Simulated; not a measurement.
# CuHg2V, a composed functional: a self-consistent calculation at fixed positions

Program: an electronic-structure code (development build), plane waves with its own PAW datasets. The cell is disordered. It was generated, and needn't be a real material.

## Input

Lengths are in Å, energies in eV and positions fractional. Keys for the starting density, mixing and convergence are left out.

```yaml
crystal:
  lattice:
    - [3.797783, 0.520028, -0.467238]
    - [0.683028, 4.155993, 0.207079]
    - [0.397141, 0.129874, 3.691999]
  atoms:
    - { symbol: Cu, position: [0.886462, 0.774202, 0.522272] }
    - { symbol: Hg, position: [0.447735, 0.773096, 0.974706] }
    - { symbol: Hg, position: [0.014334, 0.272219, 0.110115] }
    - { symbol: V, position: [0.494134, 0.357875, 0.525403] }
kpoints:
  mp_grid: { grid: [5, 5, 5], shift: [0.5, 0.0, 0.5] }
magnetization:
  spin_polarized: false
scf:
  occupations: { method: fermi_dirac }
  lower_state_search: "off"
hamiltonian:
  pseudopotentials: { kind: paw }
  xc: { exchange: { slater: 0.45, b88: 0.55 }, correlation: pbe }
basis:
  ecutwfc: 420
```

## Result

- Free energy: -36788.5133 eV per cell, -9197.1283 eV per atom (its zero depends on the PAW datasets)
- Energy extrapolated to zero smearing: -36788.4460 eV per cell
- Valence electrons: 72
- k-points at the start of the run: 63
- Spin: not polarised

Electrons near each atom are the smooth valence density's integral over a sphere (radii in Å: Cu 1.40, Hg 1.40, V 1.40). The spheres may overlap, only waves up to 11 Å⁻¹ are summed, and the values aren't ionic charges.

| Atom | Electrons |
|---|---|
| Cu 1 | 19.04 |
| Hg 2 | 19.25 |
| Hg 3 | 19.19 |
| V 4 | 12.58 |

Long-wave Fourier components of the smooth valence density, as its integral over the cell times exp(-iG·r), in electrons:

| h k l | d, Å | Re | Im |
|---|---|---|---|
| 0 1 0 | 4.017 | -3.71 | 8.24 |
| 1 0 0 | 3.697 | 3.13 | 4.03 |
| 0 0 1 | 3.694 | 0.32 | -3.22 |
| 1 1 0 | 3.223 | -3.33 | -6.06 |
| 0 1 1 | 2.878 | -7.16 | -4.33 |
| 1 0 -1 | 2.668 | -3.39 | -4.43 |
| 0 1 -1 | 2.583 | 12.4 | -5.97 |
| 1 0 1 | 2.561 | -5.88 | -20.7 |
| 1 1 1 | 2.492 | -4.49 | -33.0 |
| 1 -1 0 | 2.397 | 9.32 | 5.24 |
| 1 1 -1 | 2.369 | 9.70 | -34.3 |
| 1 -1 -1 | 2.100 | -22.7 | 24.1 |
| 1 2 0 | 2.027 | -8.54 | -7.06 |
| 0 2 0 | 2.009 | -26.9 | 13.3 |

This state isn't known to be the ground state.
